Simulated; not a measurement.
# Cd2In4S8, r2SCAN: a self-consistent calculation at fixed positions

Program: an electronic-structure code (development build), plane waves with its own PAW datasets. The cell is a slab in vacuum. It was generated, and needn't be a real material.

## Input

Lengths are in Å, energies in eV and positions fractional. Keys for the starting density, mixing and convergence are left out.

```yaml
crystal:
  lattice:
    - [7.430959, 0.0, 0.0]
    - [-0.119629, 7.773056, 0.0]
    - [0.0, 0.0, 21.23019022]
  atoms:
    - { symbol: Cd, position: [0.059641, 0.945459, 0.40037324] }
    - { symbol: Cd, position: [0.557957, 0.938573, 0.52898667] }
    - { symbol: In, position: [0.815901, 0.435246, 0.46423936] }
    - { symbol: In, position: [0.309226, 0.445167, 0.46459508] }
    - { symbol: In, position: [0.070945, 0.1975, 0.59156726] }
    - { symbol: In, position: [0.065389, 0.688745, 0.59108956] }
    - { symbol: S, position: [0.844062, 0.938463, 0.59796249] }
    - { symbol: S, position: [0.839449, 0.439607, 0.58506967] }
    - { symbol: S, position: [0.562362, 0.209679, 0.45837216] }
    - { symbol: S, position: [0.064686, 0.219128, 0.46649906] }
    - { symbol: S, position: [0.302918, 0.936655, 0.59962676] }
    - { symbol: S, position: [0.2959, 0.438457, 0.58422772] }
    - { symbol: S, position: [0.569457, 0.671483, 0.45933012] }
    - { symbol: S, position: [0.062294, 0.679544, 0.46799273] }
kpoints:
  mp_grid: { grid: [3, 3, 1], shift: [0.5, 0.0, 0.0] }
magnetization:
  spin_polarized: false
scf:
  occupations: { method: fermi_dirac }
  lower_state_search: "off"
hamiltonian:
  pseudopotentials: { kind: paw }
  xc: r2scan
efield:
  axis: 3
  dipole_correction: true
basis:
  ecutwfc: 500
```

## Result

- Free energy: -46235.5773 eV per cell, -3302.5412 eV per atom (its zero depends on the PAW datasets)
- Energy extrapolated to zero smearing: -46235.5121 eV per cell
- Valence electrons: 140
- k-points at the start of the run: 5
- Spin: not polarised

Electrons near each atom are the smooth valence density's integral over a sphere (radii in Å: Cd 1.40, In 1.40, S 1.32). The spheres may overlap, only waves up to 11 Å⁻¹ are summed, and the values aren't ionic charges.

| Atom | Electrons |
|---|---|
| Cd 1 | 18.55 |
| Cd 2 | 18.73 |
| In 3 | 11.40 |
| In 4 | 11.40 |
| In 5 | 11.36 |
| In 6 | 11.38 |
| S 7 | 5.27 |
| S 8 | 5.31 |
| S 9 | 5.28 |
| S 10 | 5.39 |
| S 11 | 5.30 |
| S 12 | 5.32 |
| S 13 | 5.28 |
| S 14 | 5.35 |

Long-wave Fourier components of the smooth valence density, as its integral over the cell times exp(-iG·r), in electrons:

| h k l | d, Å | Re | Im |
|---|---|---|---|
| 0 0 1 | 21.230 | -125 | 7.78 |
| 0 0 2 | 10.615 | 85.6 | -11.0 |
| 0 1 0 | 7.773 | 9.92 | 3.69 |
| 1 0 0 | 7.430 | 23.4 | -10.8 |
| 0 1 1 | 7.299 | -6.58 | -3.77 |
| 0 1 -1 | 7.299 | -6.54 | -1.21 |
| 0 0 3 | 7.077 | -37.4 | 7.59 |
| 1 0 1 | 7.013 | -15.8 | 7.83 |
| 1 0 -1 | 7.013 | -17.7 | 7.93 |
| 0 1 2 | 6.271 | -0.82 | -0.42 |
| 0 1 -2 | 6.271 | -2.55 | -0.45 |
| 1 0 2 | 6.087 | -1.57 | -0.02 |
| 1 0 -2 | 6.087 | 1.11 | -1.07 |
| 1 -1 0 | 5.413 | -0.58 | 1.12 |

This state isn't known to be the ground state.
